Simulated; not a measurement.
# K4Mn2N4O12, PBE: a self-consistent calculation at fixed positions

Program: an electronic-structure code (development build), plane waves with its own PAW datasets. The cell is a slab in vacuum. It was generated, and needn't be a real material.

## Input

Lengths are in Å, energies in eV and positions fractional. Keys for the starting density, mixing and convergence are left out.

```yaml
crystal:
  lattice:
    - [5.253126, 0.0, 0.0]
    - [2.564577, 4.456886, 0.0]
    - [0.0, 0.0, 27.92071905]
  atoms:
    - { symbol: K, position: [0.110955, 0.105837, 0.34035271] }
    - { symbol: K, position: [0.805736, 0.79109, 0.55730006] }
    - { symbol: K, position: [0.771888, 0.765514, 0.30443342] }
    - { symbol: K, position: [0.460168, 0.457545, 0.52172979] }
    - { symbol: Mn, position: [0.77836, 0.790519, 0.43094743], spin: 4.5 }
    - { symbol: Mn, position: [0.465753, 0.455125, 0.64773031], spin: 4.5 }
    - { symbol: "N", position: [0.446703, 0.452475, 0.40650267] }
    - { symbol: "N", position: [0.128806, 0.131466, 0.62075899] }
    - { symbol: "N", position: [0.125631, 0.125587, 0.4550895] }
    - { symbol: "N", position: [0.791844, 0.803174, 0.6711002] }
    - { symbol: O, position: [0.612839, 0.12169, 0.38093208] }
    - { symbol: O, position: [0.284861, 0.811874, 0.59843076] }
    - { symbol: O, position: [0.611044, 0.616171, 0.38242778] }
    - { symbol: O, position: [0.285697, 0.28605, 0.59620844] }
    - { symbol: O, position: [0.145296, 0.595321, 0.37861092] }
    - { symbol: O, position: [0.797191, 0.291101, 0.59832497] }
    - { symbol: O, position: [0.951845, 0.434742, 0.48280906] }
    - { symbol: O, position: [0.656682, 0.120767, 0.69495425] }
    - { symbol: O, position: [0.439308, 0.962593, 0.47880533] }
    - { symbol: O, position: [0.128216, 0.628597, 0.69556658] }
    - { symbol: O, position: [0.974392, 0.958591, 0.47951573] }
    - { symbol: O, position: [0.652966, 0.639117, 0.69301454] }
kpoints:
  mp_grid: { grid: [4, 4, 1], shift: [0.5, 0.0, 0.0] }
magnetization:
  spin_polarized: true
scf:
  occupations: { method: cold, width: 0.0725 }
hamiltonian:
  pseudopotentials: { kind: paw }
  xc: pbe
efield:
  axis: 3
  dipole_correction: true
basis:
  ecutwfc: 420
```

## Result

- Free energy: -22272.4111 eV per cell, -1012.3823 eV per atom (its zero depends on the PAW datasets)
- Energy extrapolated to zero smearing: -22272.4092 eV per cell
- Valence electrons: 158
- k-points at the start of the run: 8
- Spin: collinear
- Total spin moment of the cell: about 5.5 μB

Electrons near each atom are the smooth valence density's integral over a sphere (radii in Å: K 1.40, Mn 1.40, N 1.02, O 0.95). The spheres may overlap, only waves up to 11 Å⁻¹ are summed, and the values aren't ionic charges. The spin moments are the program's own, from other spheres that don't overlap.

| Atom | Electrons | Spin moment, μB |
|---|---|---|
| K 1 | 7.87 | 0.00 |
| K 2 | 7.90 | 0.00 |
| K 3 | 7.86 | 0.00 |
| K 4 | 7.91 | 0.00 |
| Mn 5 | 14.37 | 3.05 |
| Mn 6 | 14.48 | 2.74 |
| N 7 | 4.61 | 0.03 |
| N 8 | 4.71 | 0.01 |
| N 9 | 4.73 | 0.02 |
| N 10 | 4.76 | 0.04 |
| O 11 | 5.56 | -0.01 |
| O 12 | 5.58 | -0.03 |
| O 13 | 5.58 | 0.00 |
| O 14 | 5.57 | -0.04 |
| O 15 | 5.57 | -0.01 |
| O 16 | 5.54 | -0.04 |
| O 17 | 5.55 | -0.05 |
| O 18 | 5.47 | -0.21 |
| O 19 | 5.57 | -0.02 |
| O 20 | 5.37 | -0.38 |
| O 21 | 5.55 | -0.04 |
| O 22 | 5.51 | -0.19 |

Long-wave Fourier components of the smooth valence density, as its integral over the cell times exp(-iG·r), in electrons:

| h k l | d, Å | Re | Im |
|---|---|---|---|
| 0 0 1 | 27.921 | -114 | 10.6 |
| 0 0 2 | 13.960 | 24.4 | -5.42 |
| 0 0 3 | 9.307 | 33.1 | -12.0 |
| 0 0 4 | 6.980 | -29.3 | 22.9 |
| 0 0 5 | 5.584 | -0.02 | -16.6 |
| 0 0 6 | 4.654 | 10.8 | 3.34 |
| 1 0 0 | 4.553 | -7.65 | 15.9 |
| 1 1 0 | 4.498 | -5.15 | 12.5 |
| 1 0 1 | 4.494 | 9.15 | -20.7 |
| 1 0 -1 | 4.494 | -0.96 | 2.08 |
| 0 1 0 | 4.457 | -7.31 | 14.5 |
| 1 1 1 | 4.441 | -3.15 | 8.03 |
| 1 1 -1 | 4.441 | 10.8 | -21.5 |
| 0 1 1 | 4.401 | 10.3 | -21.0 |

This state isn't known to be the ground state.
